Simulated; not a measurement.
# Mo2Se2, a composed functional: a self-consistent calculation at fixed positions

Program: an electronic-structure code (development build), plane waves with its own PAW datasets. The cell is a known structure type with other elements put in, at an estimated volume. It was generated, and needn't be a real material.

## Input

Lengths are in Å, energies in eV and positions fractional. Keys for the starting density, mixing and convergence are left out.

```yaml
crystal:
  lattice:
    - [2.9989208, 0.0, 0.0]
    - [0.0, 2.9989208, 0.0]
    - [0.0, 0.0, 9.24667221]
  atoms:
    - { symbol: Mo, position: [0.0, 0.5, 0.608] }
    - { symbol: Mo, position: [0.5, 0.0, 0.392] }
    - { symbol: Se, position: [0.0, 0.5, 0.13] }
    - { symbol: Se, position: [0.5, 0.0, 0.87] }
kpoints:
  mp_grid: { grid: [6, 6, 2], shift: [0.5, 0.5, 0.0] }
magnetization:
  spin_polarized: false
scf:
  occupations: { method: fermi_dirac, width: 0.0255 }
  lower_state_search: "off"
hamiltonian:
  pseudopotentials: { kind: paw }
  xc: { exchange: b88, correlation: lyp }
basis:
  ecutwfc: 420
```

## Result

- Free energy: -20895.8706 eV per cell, -5223.9676 eV per atom (its zero depends on the PAW datasets)
- Energy extrapolated to zero smearing: -20895.8629 eV per cell
- Valence electrons: 60
- k-points at the start of the run: 12
- Spin: not polarised

Electrons near each atom are the smooth valence density's integral over a sphere (radii in Å: Mo 1.40, Se 1.40). The spheres may overlap, only waves up to 11 Å⁻¹ are summed, and the values aren't ionic charges.

| Atom | Electrons |
|---|---|
| Mo 1 | 12.41 |
| Mo 2 | 12.41 |
| Se 3 | 14.78 |
| Se 4 | 14.78 |

Long-wave Fourier components of the smooth valence density, as its integral over the cell times exp(-iG·r), in electrons:

| h k l | d, Å | Re | Im |
|---|---|---|---|
| 0 0 1 | 9.247 | 0.56 | 0.00 |
| 0 0 2 | 4.623 | 3.05 | 0.00 |
| 0 0 3 | 3.082 | -10.2 | 0.00 |
| 0 1 1 | 2.853 | 0.00 | 6.30 |
| 0 1 -1 | 2.853 | 0.00 | -6.30 |
| 1 0 1 | 2.853 | 0.00 | -6.30 |
| 1 0 -1 | 2.853 | 0.00 | 6.30 |
| 0 1 2 | 2.516 | 0.00 | 31.2 |
| 0 1 -2 | 2.516 | 0.00 | -31.2 |
| 1 0 2 | 2.516 | 0.00 | -31.2 |
| 1 0 -2 | 2.516 | 0.00 | 31.2 |
| 0 0 4 | 2.312 | -27.6 | 0.00 |
| 0 1 3 | 2.149 | 0.00 | 1.72 |
| 0 1 -3 | 2.149 | 0.00 | -1.72 |

This state isn't known to be the ground state.
